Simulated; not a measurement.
# BeTe, PBE: a self-consistent calculation at fixed positions

Program: an electronic-structure code (development build), plane waves with its own PAW datasets. The cell is strained, with displaced atoms. It was generated, and needn't be a real material.

## Input

Lengths are in Å, energies in eV and positions fractional. Keys for the starting density, mixing and convergence are left out.

```yaml
crystal:
  lattice:
    - [-0.01223, 2.723219, 2.730741]
    - [2.724572, -0.014652, 2.733163]
    - [2.721058, 2.722127, -0.011139]
  atoms:
    - { symbol: Be, position: [0.058465, 0.039252, 0.003682] }
    - { symbol: Te, position: [0.292546, 0.167923, 0.257897] }
kpoints:
  mp_grid: { grid: [6, 6, 6], shift: [0.0, 0.5, 0.5] }
magnetization:
  spin_polarized: false
scf:
  occupations: { method: fermi_dirac }
  lower_state_search: "off"
hamiltonian:
  pseudopotentials: { kind: paw }
  xc: pbe
basis:
  ecutwfc: 420
```

## Result

- Free energy: -7072.1141 eV per cell, -3536.0571 eV per atom (its zero depends on the PAW datasets)
- Energy extrapolated to zero smearing: -7072.1140 eV per cell
- Valence electrons: 18
- k-points at the start of the run: 108
- Spin: not polarised

Electrons near each atom are the smooth valence density's integral over a sphere (radii in Å: Be 1.31, Te 1.40). The spheres may overlap, only waves up to 11 Å⁻¹ are summed, and the values aren't ionic charges.

| Atom | Electrons |
|---|---|
| Be 1 | 2.40 |
| Te 2 | 14.45 |

Long-wave Fourier components of the smooth valence density, as its integral over the cell times exp(-iG·r), in electrons:

| h k l | d, Å | Re | Im |
|---|---|---|---|
| 0 1 0 | 3.163 | 5.49 | -8.72 |
| 1 0 0 | 3.159 | -1.99 | -9.76 |
| 0 0 1 | 3.157 | 0.18 | -9.87 |
| 1 1 1 | 3.140 | -1.44 | 9.23 |
| 1 1 0 | 2.737 | -8.05 | -2.40 |
| 1 0 1 | 2.730 | -7.82 | 2.51 |
| 0 1 1 | 2.729 | -7.30 | -4.02 |
| 0 1 -1 | 1.938 | 4.92 | 3.04 |
| 1 0 -1 | 1.936 | 5.62 | -1.25 |
| 1 -1 0 | 1.936 | 4.15 | -4.05 |
| 1 2 1 | 1.930 | 4.26 | 3.65 |
| 2 1 1 | 1.928 | 5.55 | -0.37 |
| 1 1 2 | 1.924 | 5.46 | 0.84 |
| 1 1 -1 | 1.653 | 1.29 | -4.29 |

This state isn't known to be the ground state.
